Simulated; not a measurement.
# Mg2Be2Eu2, PBE: a self-consistent calculation at fixed positions

Program: an electronic-structure code (development build), plane waves with its own PAW datasets. The cell is a known structure type with other elements put in, then strained and with its atoms displaced. It was generated, and needn't be a real material.

## Input

Lengths are in Å, energies in eV and positions fractional. Keys for the starting density, mixing and convergence are left out.

```yaml
crystal:
  lattice:
    - [4.389471, 0.013039, -0.019654]
    - [0.013039, 4.3805, -0.03723]
    - [-0.032484, -0.061534, 7.234868]
  atoms:
    - { symbol: Mg, position: [0.01746, 0.522244, 0.143568] }
    - { symbol: Mg, position: [0.48061, 0.964985, 0.812304] }
    - { symbol: Be, position: [0.993901, 0.026482, 0.993237] }
    - { symbol: Be, position: [0.491538, 0.492339, 0.979957] }
    - { symbol: Eu, position: [0.976068, 0.508222, 0.709751] }
    - { symbol: Eu, position: [0.469264, 0.961109, 0.245333] }
kpoints:
  mp_grid: { grid: [4, 4, 3], shift: [0.0, 0.5, 0.5] }
magnetization:
  spin_polarized: false
scf:
  occupations: { method: fermi_dirac }
  lower_state_search: "off"
hamiltonian:
  pseudopotentials: { kind: paw }
  xc: pbe
basis:
  ecutwfc: 420
```

## Result

- Free energy: -21550.8172 eV per cell, -3591.8029 eV per atom (its zero depends on the PAW datasets)
- Energy extrapolated to zero smearing: -21549.9427 eV per cell
- Valence electrons: 58
- k-points at the start of the run: 24
- Spin: not polarised

Electrons near each atom are the smooth valence density's integral over a sphere (radii in Å: Mg 1.40, Be 1.31, Eu 1.40). The spheres may overlap, only waves up to 11 Å⁻¹ are summed, and the values aren't ionic charges.

| Atom | Electrons |
|---|---|
| Mg 1 | 9.22 |
| Mg 2 | 9.16 |
| Be 3 | 1.83 |
| Be 4 | 1.85 |
| Eu 5 | 14.75 |
| Eu 6 | 14.79 |

Long-wave Fourier components of the smooth valence density, as its integral over the cell times exp(-iG·r), in electrons:

| h k l | d, Å | Re | Im |
|---|---|---|---|
| 0 0 1 | 7.234 | 9.36 | 1.10 |
| 1 0 0 | 4.389 | 0.09 | -2.49 |
| 0 1 0 | 4.380 | -0.48 | 6.42 |
| 0 1 -1 | 3.775 | -0.20 | 10.3 |
| 1 0 -1 | 3.767 | 2.37 | -10.2 |
| 1 0 1 | 3.738 | -4.93 | 7.32 |
| 0 1 1 | 3.719 | 2.73 | -7.93 |
| 0 0 2 | 3.617 | -26.5 | -7.87 |
| 1 1 0 | 3.110 | -31.2 | -5.82 |
| 1 -1 0 | 3.091 | -32.4 | -0.82 |
| 1 1 -1 | 2.876 | -4.12 | 1.48 |
| 1 -1 1 | 2.849 | -2.55 | 0.29 |
| 1 1 1 | 2.838 | -3.15 | -1.01 |
| 1 -1 -1 | 2.837 | -5.44 | 1.13 |

This state isn't known to be the ground state.
